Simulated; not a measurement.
# CdTiO3, r2SCANh: a self-consistent calculation at fixed positions

Program: an electronic-structure code (development build), plane waves with its own PAW datasets. The cell is strained, with displaced atoms. It was generated, and needn't be a real material.

## Input

Lengths are in Å, energies in eV and positions fractional. Keys for the starting density, mixing and convergence are left out.

```yaml
crystal:
  lattice:
    - [3.642607, -0.075607, 0.100373]
    - [-0.075607, 3.769377, -0.00528]
    - [0.100373, -0.00528, 3.699926]
  atoms:
    - { symbol: Cd, position: [0.981886, 0.01981, 0.0375] }
    - { symbol: Ti, position: [0.509685, 0.514067, 0.478139], spin: 1.0 }
    - { symbol: O, position: [0.008233, 0.937904, 0.503323] }
    - { symbol: O, position: [0.435326, 0.032783, 0.963586] }
    - { symbol: O, position: [0.990403, 0.491169, 0.0512] }
kpoints:
  mp_grid: { grid: [3, 3, 3], shift: [0, 0, 0] }
magnetization:
  spin_polarized: true
scf:
  occupations: { method: fermi_dirac }
hamiltonian:
  pseudopotentials: { kind: paw }
  xc: r2scanh
basis:
  ecutwfc: 500
```

## Result

The hybrid ran on the mesh above. Its free energy and density were then corrected to a 5×5×5 mesh, by adding the change that an r2SCAN run showed between the two meshes.

- Free energy: -12467.6709 eV per cell, -2493.5342 eV per atom (its zero depends on the PAW datasets)
- Valence electrons: 50
- k-points at the start of the run: 14
- Spin: collinear
- Total spin moment of the cell: about 1.3 μB

Electrons near each atom are the smooth valence density's integral over a sphere (radii in Å: Cd 1.40, Ti 1.40, O 0.95). The spheres may overlap, only waves up to 11 Å⁻¹ are summed, and the values aren't ionic charges. The spin moments are the program's own, from other spheres that don't overlap.

| Atom | Electrons | Spin moment, μB |
|---|---|---|
| Cd 1 | 21.46 | -0.11 |
| Ti 2 | 10.38 | 1.30 |
| O 3 | 5.90 | -0.17 |
| O 4 | 5.98 | 0.01 |
| O 5 | 5.90 | -0.15 |

Long-wave Fourier components of the smooth valence density, as the integral over the cell of the density times exp(-iG·r), in electrons:

| h k l | d, Å | Re | Im |
|---|---|---|---|
| 0 1 0 | 3.767 | 11.3 | -0.50 |
| 0 0 1 | 3.696 | 11.1 | -5.00 |
| 1 0 0 | 3.636 | 12.0 | 0.32 |
| 1 -1 0 | 2.671 | 14.7 | -1.12 |
| 1 0 1 | 2.666 | 15.2 | -4.20 |
| 0 1 -1 | 2.640 | 14.5 | -5.10 |
| 0 1 1 | 2.637 | 14.1 | -4.28 |
| 1 1 0 | 2.565 | 14.0 | -0.97 |
| 1 0 -1 | 2.524 | 13.0 | 3.72 |
| 1 -1 1 | 2.208 | -3.74 | -0.80 |
| 1 1 1 | 2.145 | -5.05 | -4.13 |
| 1 -1 -1 | 2.124 | -5.60 | 4.16 |
| 1 1 -1 | 2.071 | -4.59 | 1.23 |
| 0 2 0 | 1.883 | 20.2 | -1.77 |

This state isn't known to be the ground state. The atoms' spin moments are those before the correction to the finer mesh. A hybrid can settle in a wrong state on a partly filled d or f shell, so these values are doubtful.
